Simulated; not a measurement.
# TlPd2, a composed functional: a self-consistent calculation at fixed positions

Program: an electronic-structure code (development build), plane waves with its own PAW datasets. The cell is a known structure type with other elements put in, at an estimated volume. It was generated, and needn't be a real material.

## Input

Lengths are in Å, energies in eV and positions fractional. Keys for the starting density, mixing and convergence are left out.

```yaml
crystal:
  lattice:
    - [3.562786, 0.0, 0.0]
    - [-1.781393, 3.085466, 0.0]
    - [0.0, 0.0, 5.457202]
  atoms:
    - { symbol: Tl, position: [0.0, 0.0, 0.0] }
    - { symbol: Pd, position: [0.33333, 0.66667, 0.265] }
    - { symbol: Pd, position: [0.66667, 0.33333, 0.735] }
kpoints:
  mp_grid: { grid: [4, 4, 2], shift: [0, 0, 0] }
magnetization:
  spin_polarized: false
scf:
  occupations: { method: fermi_dirac }
hamiltonian:
  pseudopotentials: { kind: paw }
  xc: { preset: r2scan0, exx: 0.193 }
basis:
  ecutwfc: 500
```

## Result

The hybrid ran on the mesh above. Its free energy and density were then corrected to a 6×6×4 mesh, by adding the change that an r2SCAN run showed between the two meshes.

- Free energy: -25425.1713 eV per cell, -8475.0571 eV per atom (its zero depends on the PAW datasets)
- Valence electrons: 49
- k-points at the start of the run: 8
- Spin: not polarised

Electrons near each atom are the smooth valence density's integral over a sphere (radii in Å: Tl 1.40, Pd 1.40). The spheres may overlap, only waves up to 11 Å⁻¹ are summed, and the values aren't ionic charges.

| Atom | Electrons |
|---|---|
| Tl 1 | 11.79 |
| Pd 2 | 17.39 |
| Pd 3 | 17.39 |

Long-wave Fourier components of the smooth valence density, as its integral over the cell times exp(-iG·r), in electrons:

| h k l | d, Å | Re | Im |
|---|---|---|---|
| 0 0 1 | 5.457 | 7.53 | 0.00 |
| 0 1 0 | 3.086 | -4.85 | 0.00 |
| 1 0 0 | 3.086 | -4.85 | 0.00 |
| 1 -1 0 | 3.086 | -4.85 | 0.00 |
| 0 0 2 | 2.729 | -15.1 | 0.00 |
| 0 1 1 | 2.686 | 25.3 | 0.00 |
| 0 1 -1 | 2.686 | -11.4 | 0.00 |
| 1 0 1 | 2.686 | -11.4 | 0.00 |
| 1 0 -1 | 2.686 | 25.3 | 0.00 |
| 1 -1 1 | 2.686 | 25.3 | 0.00 |
| 1 -1 -1 | 2.686 | -11.4 | 0.00 |
| 0 1 2 | 2.044 | 9.19 | 0.00 |
| 0 1 -2 | 2.044 | 14.0 | 0.00 |
| 1 0 2 | 2.044 | 14.0 | 0.00 |

This state isn't known to be the ground state.
